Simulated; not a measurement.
# S8Cr5, PBE: a self-consistent calculation at fixed positions

Program: an electronic-structure code (development build), plane waves with its own PAW datasets. The cell is a crystal's, with a point defect. It was generated, and needn't be a real material.

## Input

Lengths are in Å, energies in eV and positions fractional. Keys for the starting density, mixing and convergence are left out.

```yaml
crystal:
  lattice:
    - [-0.027857, 3.402678, -0.023049]
    - [9.075744, -1.773256, 0.125272]
    - [2.159889, 0.037548, -7.996748]
  atoms:
    - { symbol: S, position: [0.097425, 0.168847, 0.172948] }
    - { symbol: S, position: [0.912498, 0.830829, 0.831534] }
    - { symbol: S, position: [0.234216, 0.479228, 0.837018] }
    - { symbol: S, position: [0.746429, 0.520983, 0.158499] }
    - { symbol: Cr, position: [0.009185, 0.003432, 0.997711] }
    - { symbol: Cr, position: [0.321608, 0.683857, 0.977869] }
    - { symbol: Cr, position: [0.65205, 0.309894, 0.009691] }
    - { symbol: Cr, position: [0.291583, 0.586985, 0.340379] }
    - { symbol: Cr, position: [0.699866, 0.412929, 0.663297] }
    - { symbol: S, position: [0.587733, 0.156942, 0.843447] }
    - { symbol: S, position: [0.44164, 0.852404, 0.156864] }
    - { symbol: S, position: [0.180099, 0.338422, 0.519785] }
    - { symbol: S, position: [0.833382, 0.668414, 0.486628] }
kpoints:
  mp_grid: { grid: [5, 2, 3], shift: [0.5, 0.5, 0.5] }
magnetization:
  spin_polarized: false
scf:
  occupations: { method: fermi_dirac, width: 0.0291 }
  lower_state_search: "off"
hamiltonian:
  pseudopotentials: { kind: paw }
  xc: pbe
basis:
  ecutwfc: 420
```

## Result

- Free energy: -24110.2038 eV per cell, -1854.6311 eV per atom (its zero depends on the PAW datasets)
- Energy extrapolated to zero smearing: -24110.1666 eV per cell
- Valence electrons: 118
- k-points at the start of the run: 15
- Spin: not polarised

Electrons near each atom are the smooth valence density's integral over a sphere (radii in Å: S 1.32, Cr 1.40). The spheres may overlap, only waves up to 11 Å⁻¹ are summed, and the values aren't ionic charges.

| Atom | Electrons |
|---|---|
| S 1 | 5.36 |
| S 2 | 5.39 |
| S 3 | 5.47 |
| S 4 | 5.42 |
| Cr 5 | 13.67 |
| Cr 6 | 13.55 |
| Cr 7 | 13.66 |
| Cr 8 | 13.56 |
| Cr 9 | 13.72 |
| S 10 | 5.53 |
| S 11 | 5.40 |
| S 12 | 5.41 |
| S 13 | 5.34 |

Long-wave Fourier components of the smooth valence density, as the integral over the cell of the density times exp(-iG·r), in electrons:

| h k l | d, Å | Re | Im |
|---|---|---|---|
| 0 1 0 | 8.777 | -24.2 | -0.54 |
| 0 0 1 | 8.023 | 31.2 | 1.57 |
| 0 1 1 | 6.827 | 29.9 | -1.61 |
| 0 1 -1 | 5.301 | 9.10 | 0.03 |
| 0 2 0 | 4.388 | 2.69 | -0.77 |
| 0 2 1 | 4.330 | -23.1 | -1.54 |
| 0 1 2 | 4.049 | -7.70 | -0.56 |
| 0 0 2 | 4.011 | 19.7 | 1.93 |
| 0 2 -1 | 3.501 | 10.2 | -0.21 |
| 0 2 2 | 3.414 | 8.73 | -2.02 |
| 1 -1 0 | 3.352 | -3.16 | -1.16 |
| 0 1 -2 | 3.347 | 19.8 | 0.28 |
| 1 0 0 | 3.328 | -3.07 | -1.31 |
| 1 0 1 | 3.142 | -13.7 | -0.63 |

This state isn't known to be the ground state. Spin polarisation was switched off, and a magnetic state may lie much lower.
